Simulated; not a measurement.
# CaC2O6, a composed functional: a self-consistent calculation at fixed positions

Program: an electronic-structure code (development build), plane waves with its own PAW datasets. The cell is a crystal's, with a point defect. It was generated, and needn't be a real material.

## Input

Lengths are in Å, energies in eV and positions fractional. Keys for the starting density, mixing and convergence are left out.

```yaml
crystal:
  lattice:
    - [5.052076, 0.007017, -0.007792]
    - [-2.519961, 4.371109, 0.003762]
    - [-2.532891, 1.454521, 5.802657]
  atoms:
    - { symbol: Ca, position: [0.488663, 0.499262, 0.475282] }
    - { symbol: C, position: [0.267789, 0.776096, 0.743783] }
    - { symbol: C, position: [0.771431, 0.246022, 0.272061] }
    - { symbol: O, position: [0.511026, 0.744276, 0.738127] }
    - { symbol: O, position: [0.250808, 0.992731, 0.765018] }
    - { symbol: O, position: [0.99392, 0.497739, 0.768589] }
    - { symbol: O, position: [0.466646, 0.239282, 0.262426] }
    - { symbol: O, position: [0.755936, 0.030699, 0.262761] }
    - { symbol: O, position: [0.987036, 0.496138, 0.26268] }
kpoints:
  mp_grid: { grid: [4, 4, 3], shift: [0.5, 0.5, 0.0] }
magnetization:
  spin_polarized: false
scf:
  occupations: { method: fermi_dirac, width: 0.0721 }
  lower_state_search: "off"
hamiltonian:
  pseudopotentials: { kind: paw }
  xc: { exchange: pbe, correlation: vwn5 }
total_charge: 1
basis:
  ecutwfc: 420
```

## Result

- Free energy: -5799.1079 eV per cell, -644.3453 eV per atom (its zero depends on the PAW datasets)
- Energy extrapolated to zero smearing: -5799.0357 eV per cell
- Valence electrons: 53
- k-points at the start of the run: 24
- Spin: not polarised

Electrons near each atom are the smooth valence density's integral over a sphere (radii in Å: Ca 1.40, C 1.06, O 0.95). The spheres may overlap, only waves up to 11 Å⁻¹ are summed, and the values aren't ionic charges.

| Atom | Electrons |
|---|---|
| Ca 1 | 8.41 |
| C 2 | 5.72 |
| C 3 | 6.83 |
| O 4 | 5.70 |
| O 5 | 5.91 |
| O 6 | 5.56 |
| O 7 | 5.53 |
| O 8 | 6.21 |
| O 9 | 5.98 |

Long-wave Fourier components of the smooth valence density, as its integral over the cell times exp(-iG·r), in electrons:

| h k l | d, Å | Re | Im |
|---|---|---|---|
| 0 0 1 | 5.799 | -8.90 | -1.29 |
| 1 0 0 | 4.245 | -6.60 | -0.58 |
| 0 1 0 | 4.243 | -6.36 | -1.04 |
| 1 -1 -1 | 4.241 | -7.05 | -0.68 |
| 1 0 -1 | 3.917 | -6.14 | -0.63 |
| 0 1 1 | 3.908 | -9.66 | 1.37 |
| 1 -1 0 | 3.901 | -8.02 | 0.30 |
| 1 -1 -2 | 3.087 | 16.7 | 0.95 |
| 0 1 -1 | 3.084 | 19.7 | -0.51 |
| 1 0 1 | 3.082 | 18.4 | -0.57 |
| 0 0 2 | 2.899 | -23.8 | 5.26 |
| 1 0 -2 | 2.728 | -4.78 | -0.40 |
| 0 1 2 | 2.723 | -3.37 | -1.02 |
| 1 -1 1 | 2.718 | -4.44 | -1.50 |

This state isn't known to be the ground state.
